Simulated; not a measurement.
# WO6MoBa2, a composed functional: a self-consistent calculation at fixed positions

Program: an electronic-structure code (development build), plane waves with its own PAW datasets. The cell is a known structure type with other elements put in, then strained and with its atoms displaced. It was generated, and needn't be a real material.

## Input

Lengths are in Å, energies in eV and positions fractional. Keys for the starting density, mixing and convergence are left out.

```yaml
crystal:
  lattice:
    - [0.091453, 4.243747, 3.994817]
    - [4.195434, -0.138997, 4.225267]
    - [4.142089, 4.420852, -0.085652]
  atoms:
    - { symbol: W, position: [0.990704, 0.001432, 0.020725] }
    - { symbol: O, position: [0.729002, 0.291993, 0.240412] }
    - { symbol: O, position: [0.228967, 0.765012, 0.289345] }
    - { symbol: O, position: [0.267132, 0.730375, 0.739489] }
    - { symbol: O, position: [0.73557, 0.255574, 0.741864] }
    - { symbol: O, position: [0.239922, 0.282254, 0.757291] }
    - { symbol: O, position: [0.764768, 0.723686, 0.274844] }
    - { symbol: Mo, position: [0.488642, 0.46658, 0.524484] }
    - { symbol: Ba, position: [0.254996, 0.225854, 0.275529] }
    - { symbol: Ba, position: [0.778166, 0.738924, 0.753111] }
kpoints:
  mp_grid: { grid: [3, 2, 2], shift: [0, 0, 0] }
magnetization:
  spin_polarized: false
scf:
  occupations: { method: fermi_dirac }
hamiltonian:
  pseudopotentials: { kind: paw }
  xc: { preset: r2scan0, exx: 0.21 }
basis:
  ecutwfc: 500
```

## Result

The hybrid ran on the mesh above. Its free energy and density were then corrected to a 4×4×4 mesh, by adding the change that an r2SCAN run showed between the two meshes.

- Free energy: -30704.7658 eV per cell, -3070.4766 eV per atom (its zero depends on the PAW datasets)
- Valence electrons: 84
- k-points at the start of the run: 8
- Spin: not polarised

Electrons near each atom are the smooth valence density's integral over a sphere (radii in Å: W 1.40, O 0.95, Mo 1.40, Ba 1.40). The spheres may overlap, only waves up to 11 Å⁻¹ are summed, and the values aren't ionic charges.

| Atom | Electrons |
|---|---|
| W 1 | 12.11 |
| O 2 | 5.76 |
| O 3 | 5.67 |
| O 4 | 5.71 |
| O 5 | 5.68 |
| O 6 | 5.82 |
| O 7 | 5.67 |
| Mo 8 | 13.27 |
| Ba 9 | 7.34 |
| Ba 10 | 7.35 |

Long-wave Fourier components of the smooth valence density, as its integral over the cell times exp(-iG·r), in electrons:

| h k l | d, Å | Re | Im |
|---|---|---|---|
| 0 1 0 | 5.033 | -3.16 | -1.93 |
| 0 0 1 | 4.942 | -3.26 | 0.51 |
| 1 1 1 | 4.826 | -3.74 | -1.86 |
| 1 0 0 | 4.682 | 0.50 | -0.23 |
| 1 0 1 | 4.392 | 19.0 | 0.11 |
| 1 1 0 | 4.143 | 18.7 | 3.34 |
| 0 1 1 | 4.121 | 18.6 | -3.86 |
| 0 1 -1 | 3.132 | 12.8 | 2.95 |
| 1 1 2 | 3.022 | 12.6 | -4.38 |
| 1 -1 0 | 2.989 | 12.4 | -4.28 |
| 1 2 1 | 2.975 | 12.4 | 2.88 |
| 2 1 1 | 2.908 | 11.5 | 1.06 |
| 1 0 -1 | 2.871 | 10.9 | 4.33 |
| 1 -1 1 | 2.676 | -4.53 | 1.55 |

This state isn't known to be the ground state.
